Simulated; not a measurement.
# Na4HgSe2, PBE: a self-consistent calculation at fixed positions

Program: an electronic-structure code (development build), plane waves with its own PAW datasets. The cell is a known structure type with other elements put in, at an estimated volume. It was generated, and needn't be a real material.

## Input

Lengths are in Å, energies in eV and positions fractional. Keys for the starting density, mixing and convergence are left out.

```yaml
crystal:
  lattice:
    - [5.209524, 0.0, 0.0]
    - [-2.604762, 4.511585, 0.0]
    - [0.0, -3.00772, 8.823663]
  atoms:
    - { symbol: Na, position: [0.2075, 0.415, 0.6225] }
    - { symbol: Na, position: [0.7925, 0.585, 0.3775] }
    - { symbol: Hg, position: [0.0, 0.0, 0.0] }
    - { symbol: Se, position: [0.0933, 0.1866, 0.2799] }
    - { symbol: Se, position: [0.9067, 0.8134, 0.7201] }
    - { symbol: Na, position: [0.4019, 0.8038, 0.2057] }
    - { symbol: Na, position: [0.5981, 0.1962, 0.7943] }
kpoints:
  mp_grid: { grid: [4, 4, 2], shift: [0.0, 0.0, 0.5] }
magnetization:
  spin_polarized: false
scf:
  occupations: { method: fermi_dirac }
  lower_state_search: "off"
hamiltonian:
  pseudopotentials: { kind: paw }
  xc: pbe
basis:
  ecutwfc: 420
```

## Result

- Free energy: -30700.9651 eV per cell, -4385.8522 eV per atom (its zero depends on the PAW datasets)
- Energy extrapolated to zero smearing: -30700.9200 eV per cell
- Valence electrons: 88
- k-points at the start of the run: 10
- Spin: not polarised

Electrons near each atom are the smooth valence density's integral over a sphere (radii in Å: Na 1.40, Hg 1.40, Se 1.40). The spheres may overlap, only waves up to 11 Å⁻¹ are summed, and the values aren't ionic charges.

| Atom | Electrons |
|---|---|
| Na 1 | 8.23 |
| Na 2 | 8.23 |
| Hg 3 | 18.68 |
| Se 4 | 15.05 |
| Se 5 | 15.05 |
| Na 6 | 8.21 |
| Na 7 | 8.21 |

Long-wave Fourier components of the smooth valence density, as its integral over the cell times exp(-iG·r), in electrons:

| h k l | d, Å | Re | Im |
|---|---|---|---|
| 0 0 1 | 8.824 | 5.57 | 0.00 |
| 0 1 -1 | 4.447 | 29.7 | 0.00 |
| 1 0 0 | 4.447 | 29.8 | 0.00 |
| 1 -1 0 | 4.447 | 29.8 | 0.00 |
| 0 0 2 | 4.412 | -21.0 | 0.00 |
| 1 0 -1 | 4.270 | 17.8 | 0.00 |
| 1 -1 1 | 4.270 | 17.8 | 0.00 |
| 0 1 0 | 4.270 | 17.8 | 0.00 |
| 0 1 -2 | 3.728 | -7.11 | 0.00 |
| 1 0 1 | 3.728 | -7.11 | 0.00 |
| 1 -1 -1 | 3.728 | -7.11 | 0.00 |
| 0 1 1 | 3.434 | 18.1 | 0.00 |
| 1 0 -2 | 3.434 | 18.1 | 0.00 |
| 1 -1 2 | 3.434 | 18.1 | 0.00 |

This state isn't known to be the ground state.
